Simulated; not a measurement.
# Au10Sn6, a composed functional: a self-consistent calculation at fixed positions

Program: an electronic-structure code (development build), plane waves with its own PAW datasets. The cell is a known structure type with other elements put in, at an estimated volume. It was generated, and needn't be a real material.

## Input

Lengths are in Å, energies in eV and positions fractional. Keys for the starting density, mixing and convergence are left out.

```yaml
crystal:
  lattice:
    - [0.0, 0.0, 5.497191]
    - [5.494879, -5.494879, 2.748596]
    - [5.494879, 5.494879, -2.748596]
  atoms:
    - { symbol: Au, position: [0.25, 0.5, 0.5] }
    - { symbol: Au, position: [0.75, 0.5, 0.5] }
    - { symbol: Au, position: [0.22141, 0.85386, 0.29668] }
    - { symbol: Au, position: [0.07527, 0.70332, 0.85386] }
    - { symbol: Au, position: [0.77859, 0.14614, 0.70332] }
    - { symbol: Au, position: [0.92473, 0.29668, 0.14614] }
    - { symbol: Au, position: [0.27859, 0.29668, 0.85386] }
    - { symbol: Au, position: [0.42473, 0.85386, 0.70332] }
    - { symbol: Au, position: [0.72141, 0.70332, 0.14614] }
    - { symbol: Au, position: [0.57527, 0.14614, 0.29668] }
    - { symbol: Sn, position: [0.16609, 0.16782, 0.5] }
    - { symbol: Sn, position: [0.33391, 0.5, 0.16782] }
    - { symbol: Sn, position: [0.83391, 0.83218, 0.5] }
    - { symbol: Sn, position: [0.66609, 0.5, 0.83218] }
    - { symbol: Sn, position: [0.25, 0.0, 0.0] }
    - { symbol: Sn, position: [0.75, 0.0, 0.0] }
kpoints:
  mp_grid: { grid: [4, 3, 3], shift: [0.5, 0.5, 0.5] }
magnetization:
  spin_polarized: false
scf:
  occupations: { method: fermi_dirac }
  lower_state_search: "off"
hamiltonian:
  pseudopotentials: { kind: paw }
  xc: { exchange: { pbe: 0.51, slater: 0.49 }, correlation: lda }
basis:
  ecutwfc: 420
```

## Result

- Free energy: -166465.2742 eV per cell, -10404.0796 eV per atom (its zero depends on the PAW datasets)
- Energy extrapolated to zero smearing: -166465.1578 eV per cell
- Valence electrons: 274
- k-points at the start of the run: 12
- Spin: not polarised

Electrons near each atom are the smooth valence density's integral over a sphere (radii in Å: Au 1.40, Sn 1.40). The spheres may overlap, only waves up to 11 Å⁻¹ are summed, and the values aren't ionic charges.

| Atom | Electrons |
|---|---|
| Au 1 | 17.85 |
| Au 2 | 17.85 |
| Au 3 | 17.83 |
| Au 4 | 17.83 |
| Au 5 | 17.83 |
| Au 6 | 17.83 |
| Au 7 | 17.83 |
| Au 8 | 17.83 |
| Au 9 | 17.83 |
| Au 10 | 17.83 |
| Sn 11 | 12.19 |
| Sn 12 | 12.19 |
| Sn 13 | 12.19 |
| Sn 14 | 12.19 |
| Sn 15 | 12.39 |
| Sn 16 | 12.39 |

Long-wave Fourier components of the smooth valence density, as its integral over the cell times exp(-iG·r), in electrons:

| h k l | d, Å | Re | Im |
|---|---|---|---|
| 0 0 1 | 7.771 | -0.28 | 0.00 |
| 0 1 0 | 7.771 | -0.28 | 0.00 |
| 0 1 1 | 5.495 | 9.98 | 0.00 |
| 0 1 -1 | 5.495 | 9.98 | 0.00 |
| 0 0 2 | 3.885 | -4.44 | 0.00 |
| 0 2 0 | 3.885 | -4.44 | 0.00 |
| 1 0 1 | 3.664 | 6.37 | 0.00 |
| 1 1 1 | 3.664 | -6.36 | 0.00 |
| 1 0 -2 | 3.664 | -6.37 | 0.00 |
| 1 1 -2 | 3.664 | 6.38 | 0.00 |
| 1 2 0 | 3.664 | 6.37 | 0.00 |
| 1 2 -1 | 3.664 | -6.38 | 0.00 |
| 1 -1 0 | 3.664 | -6.37 | 0.00 |
| 1 -1 -1 | 3.664 | 6.36 | 0.00 |

This state isn't known to be the ground state.
